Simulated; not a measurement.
# Sb4Mn4Eu2, r2SCAN: a self-consistent calculation at fixed positions

Program: an electronic-structure code (development build), plane waves with its own PAW datasets. The cell is a slab in vacuum. It was generated, and needn't be a real material.

## Input

Lengths are in Å, energies in eV and positions fractional. Keys for the starting density, mixing and convergence are left out.

```yaml
crystal:
  lattice:
    - [7.75937, 0.0, 0.0]
    - [-0.021562, 4.603427, 0.0]
    - [0.0, 0.0, 23.70814872]
  atoms:
    - { symbol: Sb, position: [0.256335, 0.085654, 0.47114097] }
    - { symbol: Sb, position: [0.255739, 0.585365, 0.63959528] }
    - { symbol: Sb, position: [0.733771, 0.578472, 0.41668189] }
    - { symbol: Sb, position: [0.736827, 0.082717, 0.58556916] }
    - { symbol: Mn, position: [0.616586, 0.085517, 0.47136137] }
    - { symbol: Mn, position: [0.618348, 0.584638, 0.64147348] }
    - { symbol: Mn, position: [0.377866, 0.579875, 0.41728473] }
    - { symbol: Mn, position: [0.377692, 0.068991, 0.58237553] }
    - { symbol: Eu, position: [0.011739, 0.09179, 0.35852652] }
    - { symbol: Eu, position: [0.998902, 0.583291, 0.52883725] }
kpoints:
  mp_grid: { grid: [3, 4, 1], shift: [0.0, 0.0, 0.0] }
magnetization:
  spin_polarized: false
scf:
  occupations: { method: fermi_dirac }
hamiltonian:
  pseudopotentials: { kind: paw }
  xc: r2scan
efield:
  axis: 3
  dipole_correction: true
basis:
  ecutwfc: 500
```

## Result

- Free energy: -59146.7056 eV per cell, -5914.6706 eV per atom (its zero depends on the PAW datasets)
- Energy extrapolated to zero smearing: -59146.2245 eV per cell
- Valence electrons: 154
- k-points at the start of the run: 7
- Spin: not polarised

Electrons near each atom are the smooth valence density's integral over a sphere (radii in Å: Sb 1.40, Mn 1.40, Eu 1.40). The spheres may overlap, only waves up to 11 Å⁻¹ are summed, and the values aren't ionic charges.

| Atom | Electrons |
|---|---|
| Sb 1 | 13.18 |
| Sb 2 | 13.03 |
| Sb 3 | 13.13 |
| Sb 4 | 13.13 |
| Mn 5 | 14.03 |
| Mn 6 | 13.91 |
| Mn 7 | 13.98 |
| Mn 8 | 14.01 |
| Eu 9 | 14.64 |
| Eu 10 | 14.60 |

Long-wave Fourier components of the smooth valence density, as its integral over the cell times exp(-iG·r), in electrons:

| h k l | d, Å | Re | Im |
|---|---|---|---|
| 0 0 1 | 23.708 | -127 | 7.83 |
| 0 0 2 | 11.854 | 62.4 | -8.19 |
| 0 0 3 | 7.903 | 1.25 | -0.47 |
| 1 0 0 | 7.759 | -14.5 | -1.84 |
| 1 0 1 | 7.374 | 14.4 | -14.0 |
| 1 0 -1 | 7.374 | 11.7 | 16.0 |
| 1 0 2 | 6.492 | -9.60 | 15.6 |
| 1 0 -2 | 6.492 | -7.17 | -15.0 |
| 0 0 4 | 5.927 | -33.6 | 12.7 |
| 1 0 3 | 5.537 | 0.01 | 1.36 |
| 1 0 -3 | 5.537 | 0.95 | -1.62 |
| 0 0 5 | 4.742 | 30.4 | -20.6 |
| 1 0 4 | 4.710 | 11.6 | -26.3 |
| 1 0 -4 | 4.710 | 6.73 | 21.8 |

This state isn't known to be the ground state.
